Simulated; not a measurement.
# Pt2Br, a composed functional: a self-consistent calculation at fixed positions

Program: an electronic-structure code (development build), plane waves with its own PAW datasets. The cell is a known structure type with other elements put in, at an estimated volume. It was generated, and needn't be a real material.

## Input

Lengths are in Å, energies in eV and positions fractional. Keys for the starting density, mixing and convergence are left out.

```yaml
crystal:
  lattice:
    - [0.0, 0.0, 4.168275]
    - [3.185046, 0.0, 0.0]
    - [1.592523, 4.617547, -2.084137]
  atoms:
    - { symbol: Pt, position: [0.339, 0.661, 0.678] }
    - { symbol: Pt, position: [0.661, 0.339, 0.322] }
    - { symbol: Br, position: [0.0, 0.0, 0.0] }
kpoints:
  mp_grid: { grid: [5, 6, 4], shift: [0.5, 0.5, 0.0] }
magnetization:
  spin_polarized: false
scf:
  occupations: { method: fermi_dirac }
  lower_state_search: "off"
hamiltonian:
  pseudopotentials: { kind: paw }
  xc: { exchange: b88, correlation: lda }
basis:
  ecutwfc: 420
```

## Result

- Free energy: -28141.6179 eV per cell, -9380.5393 eV per atom (its zero depends on the PAW datasets)
- Energy extrapolated to zero smearing: -28141.5326 eV per cell
- Valence electrons: 43
- k-points at the start of the run: 60
- Spin: not polarised

Electrons near each atom are the smooth valence density's integral over a sphere (radii in Å: Pt 1.40, Br 1.40). The spheres may overlap, only waves up to 11 Å⁻¹ are summed, and the values aren't ionic charges.

| Atom | Electrons |
|---|---|
| Pt 1 | 16.64 |
| Pt 2 | 16.64 |
| Br 3 | 5.99 |

Long-wave Fourier components of the smooth valence density, as its integral over the cell times exp(-iG·r), in electrons:

| h k l | d, Å | Re | Im |
|---|---|---|---|
| 0 0 1 | 4.617 | -7.86 | 0.00 |
| 1 0 -1 | 3.799 | -9.82 | 0.00 |
| 1 0 0 | 3.799 | -9.82 | 0.00 |
| 0 1 0 | 3.011 | -8.77 | 0.00 |
| 0 1 1 | 3.011 | -8.77 | 0.00 |
| 1 -1 -1 | 2.531 | 20.1 | 0.00 |
| 1 1 0 | 2.531 | 20.1 | 0.00 |
| 1 0 1 | 2.476 | 19.4 | 0.00 |
| 1 0 -2 | 2.476 | 19.4 | 0.00 |
| 0 0 2 | 2.309 | -8.42 | 0.00 |
| 1 1 1 | 2.219 | -5.37 | 0.00 |
| 1 1 -1 | 2.219 | -5.37 | 0.00 |
| 1 -1 0 | 2.219 | -5.37 | 0.00 |
| 1 -1 -2 | 2.219 | -5.37 | 0.00 |

This state isn't known to be the ground state.
